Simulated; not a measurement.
# W4Cu4H16, a composed functional +U: a self-consistent calculation at fixed positions

Program: an electronic-structure code (development build), plane waves with its own PAW datasets. The cell is a slab in vacuum. It was generated, and needn't be a real material.

## Input

Lengths are in Å, energies in eV and positions fractional. Keys for the starting density, mixing and convergence are left out.

```yaml
crystal:
  lattice:
    - [5.538047, 0.0, 0.0]
    - [0.419625, -4.551336, 0.0]
    - [0.0, 0.0, 25.74472008]
  atoms:
    - { symbol: W, position: [0.185173, 0.986852, 0.42550287], spin: 1.0 }
    - { symbol: W, position: [0.188128, 0.9231, 0.60996292], spin: 1.0 }
    - { symbol: W, position: [0.834779, 0.983353, 0.33016479], spin: 1.0 }
    - { symbol: W, position: [0.834943, 0.915411, 0.51408947], spin: 1.0 }
    - { symbol: Cu, position: [0.668249, 0.458073, 0.4224936], spin: 1.0 }
    - { symbol: Cu, position: [0.688729, 0.389652, 0.60783924], spin: 1.0 }
    - { symbol: Cu, position: [0.338547, 0.493518, 0.33354672], spin: 1.0 }
    - { symbol: Cu, position: [0.348015, 0.4362, 0.5183934], spin: 1.0 }
    - { symbol: H, position: [0.359904, 0.181465, 0.45589459] }
    - { symbol: H, position: [0.369558, 0.123538, 0.64312372] }
    - { symbol: H, position: [0.654475, 0.69368, 0.48556498] }
    - { symbol: H, position: [0.664614, 0.620008, 0.66983521] }
    - { symbol: H, position: [0.884392, 0.171257, 0.45426754] }
    - { symbol: H, position: [0.897475, 0.09514, 0.63933038] }
    - { symbol: H, position: [0.134387, 0.712652, 0.48253867] }
    - { symbol: H, position: [0.13494, 0.661425, 0.66702739] }
    - { symbol: H, position: [0.382423, 0.710681, 0.39673277] }
    - { symbol: H, position: [0.391104, 0.641547, 0.57970679] }
    - { symbol: H, position: [0.634492, 0.251394, 0.36175742] }
    - { symbol: H, position: [0.630352, 0.190621, 0.54609506] }
    - { symbol: H, position: [0.915406, 0.750888, 0.38644518] }
    - { symbol: H, position: [0.925166, 0.685743, 0.57091453] }
    - { symbol: H, position: [0.091597, 0.2133, 0.3678697] }
    - { symbol: H, position: [0.110463, 0.150522, 0.5535516] }
kpoints:
  mp_grid: { grid: [3, 4, 1], shift: [0.0, 0.5, 0.0] }
magnetization:
  spin_polarized: true
scf:
  occupations: { method: methfessel_paxton, width: 0.0121 }
hamiltonian:
  pseudopotentials: { kind: paw }
  xc: { exchange: r2scan, correlation: pbesol }
  hubbard:
    projectors: all-electron-ortho-atomic
    sites: [{ species: Cu, l: d, u: 2.72, j: 0.53 }]
efield:
  axis: 3
  dipole_correction: true
basis:
  ecutwfc: 500
```

## Result

- Free energy: -68419.2313 eV per cell, -2850.8013 eV per atom (its zero depends on the PAW datasets)
- Energy extrapolated to zero smearing: -68419.2313 eV per cell
- Valence electrons: 148
- k-points at the start of the run: 6
- Spin: collinear
- Total spin moment of the cell: about 3.6 μB

Electrons near each atom are the smooth valence density's integral over a sphere (radii in Å: W 1.40, Cu 1.40, H 0.66). The spheres may overlap, only waves up to 11 Å⁻¹ are summed, and the values aren't ionic charges. The spin moments are the program's own, from other spheres that don't overlap.

| Atom | Electrons | Spin moment, μB |
|---|---|---|
| W 1 | 12.40 | -0.45 |
| W 2 | 12.25 | -0.44 |
| W 3 | 12.09 | 1.08 |
| W 4 | 12.29 | 0.60 |
| Cu 5 | 18.21 | 0.01 |
| Cu 6 | 18.17 | 0.14 |
| Cu 7 | 18.03 | 0.00 |
| Cu 8 | 18.20 | 0.01 |
| H 9 | 0.81 | -0.01 |
| H 10 | 0.74 | 0.00 |
| H 11 | 0.76 | 0.01 |
| H 12 | 0.50 | 0.25 |
| H 13 | 0.71 | 0.01 |
| H 14 | 0.65 | 0.04 |
| H 15 | 0.69 | 0.00 |
| H 16 | 0.59 | 0.04 |
| H 17 | 0.72 | 0.01 |
| H 18 | 0.71 | 0.01 |
| H 19 | 0.72 | 0.01 |
| H 20 | 0.71 | 0.01 |
| H 21 | 0.68 | -0.01 |
| H 22 | 0.69 | 0.01 |
| H 23 | 0.68 | 0.00 |
| H 24 | 0.69 | -0.01 |

Long-wave Fourier components of the smooth valence density, as its integral over the cell times exp(-iG·r), in electrons:

| h k l | d, Å | Re | Im |
|---|---|---|---|
| 0 0 1 | 25.745 | -116 | -18.2 |
| 0 0 2 | 12.872 | 44.9 | 14.7 |
| 0 0 3 | 8.582 | 13.3 | 6.34 |
| 0 0 4 | 6.436 | -27.9 | -20.3 |
| 1 0 0 | 5.515 | -13.2 | 0.80 |
| 1 0 1 | 5.392 | 6.28 | 1.51 |
| 1 0 -1 | 5.392 | 15.3 | -4.33 |
| 0 0 5 | 5.149 | 9.99 | 10.6 |
| 1 0 2 | 5.069 | -0.81 | -1.41 |
| 1 0 -2 | 5.069 | -9.52 | 4.90 |
| 1 0 3 | 4.639 | 1.31 | 1.62 |
| 1 0 -3 | 4.639 | -1.42 | 0.81 |
| 0 1 0 | 4.551 | -22.3 | -9.94 |
| 0 1 1 | 4.482 | 19.5 | 13.6 |

This state isn't known to be the ground state.
